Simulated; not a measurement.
# Se3, PBE: a self-consistent calculation at fixed positions

Program: an electronic-structure code (development build), plane waves with its own PAW datasets. The cell is a known structure type with other elements put in, at an estimated volume, with no exact symmetry. It was generated, and needn't be a real material.

## Input

Lengths are in Å, energies in eV and positions fractional. Keys for the starting density, mixing and convergence are left out.

```yaml
crystal:
  lattice:
    - [-0.02787112, 4.21804571, 0.00571218]
    - [3.71437423, -2.13390692, -0.0081664]
    - [-0.10904525, -0.00399973, -3.47637408]
  atoms:
    - { symbol: Se, position: [0.352302, 0.66359, 0.351552] }
    - { symbol: Se, position: [0.700067, 0.35389, 0.688229] }
    - { symbol: Se, position: [0.980116, 0.004421, 0.010893] }
kpoints:
  mp_grid: { grid: [5, 5, 5], shift: [0.5, 0.0, 0.5] }
magnetization:
  spin_polarized: false
scf:
  occupations: { method: fermi_dirac }
  lower_state_search: "off"
hamiltonian:
  pseudopotentials: { kind: paw }
  xc: pbe
basis:
  ecutwfc: 420
```

## Result

- Free energy: -16405.7952 eV per cell, -5468.5984 eV per atom (its zero depends on the PAW datasets)
- Energy extrapolated to zero smearing: -16405.7696 eV per cell
- Valence electrons: 48
- k-points at the start of the run: 63
- Spin: not polarised

Electrons near each atom are the smooth valence density's integral over a sphere (radii in Å: Se 1.40). The spheres may overlap, only waves up to 11 Å⁻¹ are summed, and the values aren't ionic charges.

| Atom | Electrons |
|---|---|
| Se 1 | 14.98 |
| Se 2 | 14.97 |
| Se 3 | 14.99 |

Long-wave Fourier components of the smooth valence density, as its integral over the cell times exp(-iG·r), in electrons:

| h k l | d, Å | Re | Im |
|---|---|---|---|
| 0 1 0 | 3.699 | -1.50 | 0.41 |
| 1 -1 0 | 3.685 | 0.53 | 3.09 |
| 1 0 0 | 3.643 | 1.00 | 3.29 |
| 0 0 1 | 3.477 | 0.27 | 0.62 |
| 0 1 -1 | 2.572 | 1.10 | -0.21 |
| 1 -1 1 | 2.545 | 28.3 | -3.66 |
| 1 0 -1 | 2.537 | 28.6 | 1.09 |
| 1 -1 -1 | 2.513 | -0.87 | 1.92 |
| 0 1 1 | 2.496 | 28.0 | -4.29 |
| 1 0 1 | 2.494 | -0.49 | 3.48 |
| 1 -2 0 | 2.141 | 24.7 | 0.59 |
| 1 1 0 | 2.116 | 24.2 | -2.76 |
| 2 -1 0 | 2.109 | 23.7 | -2.19 |
| 0 2 0 | 1.849 | 1.96 | 0.18 |

This state isn't known to be the ground state.
